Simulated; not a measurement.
# Ni5Ho, a composed functional: a self-consistent calculation at fixed positions

Program: an electronic-structure code (development build), plane waves with its own PAW datasets. The cell is a known structure type with other elements put in, at an estimated volume. It was generated, and needn't be a real material.

## Input

Lengths are in Å, energies in eV and positions fractional. Keys for the starting density, mixing and convergence are left out.

```yaml
crystal:
  lattice:
    - [0.0, 3.348803, 3.348803]
    - [3.348803, 0.0, 3.348803]
    - [3.348803, 3.348803, 0.0]
  atoms:
    - { symbol: Ni, position: [0.25, 0.25, 0.25] }
    - { symbol: Ho, position: [0.0, 0.0, 0.0] }
    - { symbol: Ni, position: [0.625, 0.625, 0.625] }
    - { symbol: Ni, position: [0.125, 0.625, 0.625] }
    - { symbol: Ni, position: [0.625, 0.625, 0.125] }
    - { symbol: Ni, position: [0.625, 0.125, 0.625] }
kpoints:
  mp_grid: { grid: [3, 3, 3], shift: [0, 0, 0] }
magnetization:
  spin_polarized: false
scf:
  occupations: { method: gaussian, width: 0.0154 }
hamiltonian:
  pseudopotentials: { kind: paw }
  xc:
    exchange: pbe
    correlation: pbe
    exx: { coeff: 0.142, omega: 0.207 }
basis:
  ecutwfc: 420
```

## Result

The hybrid ran on the mesh above. Its free energy and density were then corrected to a 5×5×5 mesh, by adding the change that a PBE run showed between the two meshes.

- Free energy: -40507.8839 eV per cell, -6751.3140 eV per atom (its zero depends on the PAW datasets)
- Valence electrons: 111
- Spin: not polarised

Electrons near each atom are the smooth valence density's integral over a sphere (radii in Å: Ni 1.38, Ho 1.40). The spheres may overlap, only waves up to 11 Å⁻¹ are summed, and the values aren't ionic charges.

| Atom | Electrons |
|---|---|
| Ni 1 | 17.49 |
| Ho 2 | 19.11 |
| Ni 3 | 17.94 |
| Ni 4 | 17.94 |
| Ni 5 | 17.94 |
| Ni 6 | 17.94 |

Long-wave Fourier components of the smooth valence density, as the integral over the cell of the density times exp(-iG·r), in electrons:

| h k l | d, Å | Re | Im |
|---|---|---|---|
| 0 0 1 | 3.867 | -5.66 | 6.26 |
| 0 1 0 | 3.867 | -5.65 | 6.24 |
| 1 0 0 | 3.867 | -5.66 | 6.25 |
| 1 1 1 | 3.867 | -5.65 | -6.24 |
| 0 1 1 | 3.349 | 0.14 | 0.00 |
| 1 0 1 | 3.349 | 0.13 | 0.00 |
| 1 1 0 | 3.349 | 0.14 | 0.00 |
| 1 2 1 | 2.368 | 23.1 | 0.00 |
| 2 1 1 | 2.368 | 23.0 | 0.00 |
| 0 1 -1 | 2.368 | 23.0 | 0.00 |
| 1 0 -1 | 2.368 | 23.0 | 0.00 |
| 1 1 2 | 2.368 | 23.0 | 0.00 |
| 1 -1 0 | 2.368 | 23.0 | 0.00 |
| 0 1 2 | 2.019 | 24.4 | 25.6 |

This state isn't known to be the ground state. Spin polarisation was switched off, and a magnetic state may lie much lower.
